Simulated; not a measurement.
# Tl2, a composed functional: a self-consistent calculation at fixed positions

Program: an electronic-structure code (development build), plane waves with its own PAW datasets. The cell is a known structure type with other elements put in, at an estimated volume. It was generated, and needn't be a real material.

## Input

Lengths are in Å, energies in eV and positions fractional. Keys for the starting density, mixing and convergence are left out.

```yaml
crystal:
  lattice:
    - [3.276503, 2.96266558, 0.01575726]
    - [3.28310722, -2.96987046, 0.04683918]
    - [1.09916735, 0.01450324, -3.02270326]
  atoms:
    - { symbol: Tl, position: [0.247092, 0.290281, 0.813473] }
    - { symbol: Tl, position: [0.676119, 0.697905, 0.255976] }
kpoints:
  mp_grid: { grid: [4, 4, 6], shift: [0.5, 0.0, 0.0] }
magnetization:
  spin_polarized: false
scf:
  occupations: { method: fermi_dirac, width: 0.0168 }
  lower_state_search: "off"
hamiltonian:
  pseudopotentials: { kind: paw }
  xc:
    exchange: { pbe: { weight: 1.0, kappa: 1.044, mu: 0.1085 } }
    correlation: { pbe: { weight: 1.0, beta: 0.0401 } }
basis:
  ecutwfc: 420
```

## Result

- Free energy: -22552.4529 eV per cell, -11276.2265 eV per atom (its zero depends on the PAW datasets)
- Energy extrapolated to zero smearing: -22552.4524 eV per cell
- Valence electrons: 26
- k-points at the start of the run: 48
- Spin: not polarised

Electrons near each atom are the smooth valence density's integral over a sphere (radii in Å: Tl 1.40). The spheres may overlap, only waves up to 11 Å⁻¹ are summed, and the values aren't ionic charges.

| Atom | Electrons |
|---|---|
| Tl 1 | 11.31 |
| Tl 2 | 11.31 |

Long-wave Fourier components of the smooth valence density, as its integral over the cell times exp(-iG·r), in electrons:

| h k l | d, Å | Re | Im |
|---|---|---|---|
| 0 1 0 | 4.294 | -5.30 | -0.20 |
| 1 0 0 | 4.270 | -3.96 | -0.97 |
| 1 1 0 | 3.093 | -11.9 | -3.40 |
| 0 0 1 | 3.033 | 2.42 | -0.54 |
| 1 -1 0 | 2.966 | 13.3 | 2.75 |
| 1 0 1 | 2.807 | 11.7 | 0.27 |
| 0 1 1 | 2.788 | 11.1 | -2.03 |
| 1 1 1 | 2.651 | -7.60 | -0.46 |
| 0 1 -1 | 2.252 | -8.96 | -2.34 |
| 1 0 -1 | 2.235 | -8.24 | -4.08 |
| 0 2 0 | 2.147 | -7.21 | -0.54 |
| 2 0 0 | 2.135 | -6.84 | -3.58 |
| 1 -1 1 | 2.132 | 0.93 | -0.01 |
| 1 -1 -1 | 2.110 | 1.84 | 0.83 |

This state isn't known to be the ground state.
